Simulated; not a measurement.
# Ni4Nd2Si4, PBE +U: a self-consistent calculation at fixed positions

Program: an electronic-structure code (development build), plane waves with its own PAW datasets. The cell matches entry 1537828 of the Crystallography Open Database, at 1.046 times its volume per atom.

## Input

Lengths are in Å, energies in eV and positions fractional. Keys for the starting density, mixing and convergence are left out.

```yaml
crystal:
  lattice:
    - [-2.04127365, 2.04127365, 4.87124427]
    - [4.08254729, -4.08254729, 9.74248854]
    - [2.04127365, 2.04127365, -4.87124427]
  atoms:
    - { symbol: Ni, position: [0.75, 0.125, 0.5], spin: 2.0 }
    - { symbol: Ni, position: [0.75, 0.625, 0.5], spin: 2.0 }
    - { symbol: Ni, position: [0.25, 0.375, 0.5], spin: 2.0 }
    - { symbol: Ni, position: [0.25, 0.875, 0.5], spin: 2.0 }
    - { symbol: Nd, position: [0.0, 0.0, 0.0], spin: 3.0 }
    - { symbol: Nd, position: [0.0, 0.5, 0.0], spin: 3.0 }
    - { symbol: Si, position: [0.371, 0.1855, 0.0] }
    - { symbol: Si, position: [0.371, 0.6855, 0.0] }
    - { symbol: Si, position: [0.629, 0.3145, 0.0] }
    - { symbol: Si, position: [0.629, 0.8145, 0.0] }
kpoints:
  mp_grid: { grid: [5, 3, 6], shift: [0.5, 0.0, 0.0] }
magnetization:
  spin_polarized: true
scf:
  occupations: { method: cold, width: 0.2821 }
hamiltonian:
  pseudopotentials: { kind: paw }
  xc: pbe
  hubbard:
    projectors: all-electron-ortho-atomic
    sites:
      - { species: Nd, l: f, u_eff: 4.66 }
      - { species: Ni, l: d, u_eff: 5.39 }
basis:
  ecutwfc: 420
```

## Result

- Free energy: -40560.6938 eV per cell, -4056.0694 eV per atom (its zero depends on the PAW datasets)
- Energy extrapolated to zero smearing: -40560.7134 eV per cell
- Valence electrons: 116
- k-points at the start of the run: 46
- Spin: collinear
- Total spin moment of the cell: about 6.3 μB

Electrons near each atom are the smooth valence density's integral over a sphere (radii in Å: Ni 1.38, Nd 1.40, Si 1.40). The spheres may overlap, only waves up to 11 Å⁻¹ are summed, and the values aren't ionic charges. The spin moments are the program's own, from other spheres that don't overlap.

| Atom | Electrons | Spin moment, μB |
|---|---|---|
| Ni 1 | 17.91 | 0.01 |
| Ni 2 | 17.91 | 0.01 |
| Ni 3 | 17.91 | 0.01 |
| Ni 4 | 17.91 | 0.01 |
| Nd 5 | 11.48 | 3.03 |
| Nd 6 | 11.48 | 3.03 |
| Si 7 | 3.51 | 0.00 |
| Si 8 | 3.51 | 0.00 |
| Si 9 | 3.51 | 0.00 |
| Si 10 | 3.51 | 0.00 |

Long-wave Fourier components of the smooth valence density, as its integral over the cell times exp(-iG·r), in electrons:

| h k l | d, Å | Re | Im |
|---|---|---|---|
| 1 2 -1 | 4.871 | -44.8 | 0.00 |
| 0 2 -1 | 3.765 | 11.6 | 0.00 |
| 1 0 0 | 3.765 | 11.7 | 0.00 |
| 1 0 -1 | 3.765 | 11.7 | 0.00 |
| 0 2 0 | 3.765 | 11.7 | 0.00 |
| 1 -2 0 | 2.887 | -37.9 | 0.00 |
| 0 0 1 | 2.887 | -37.9 | 0.00 |
| 1 4 -2 | 2.542 | 11.9 | 0.00 |
| 2 2 -1 | 2.542 | 11.9 | 0.00 |
| 2 2 -2 | 2.542 | 11.9 | 0.00 |
| 1 4 -1 | 2.542 | 11.9 | 0.00 |
| 2 0 -1 | 2.483 | 59.0 | 0.00 |
| 1 2 -2 | 2.483 | 59.0 | 0.00 |
| 0 4 -1 | 2.483 | 59.0 | 0.00 |

This state isn't known to be the ground state. An open f shell has many self-consistent states, and a run often ends in a higher one.
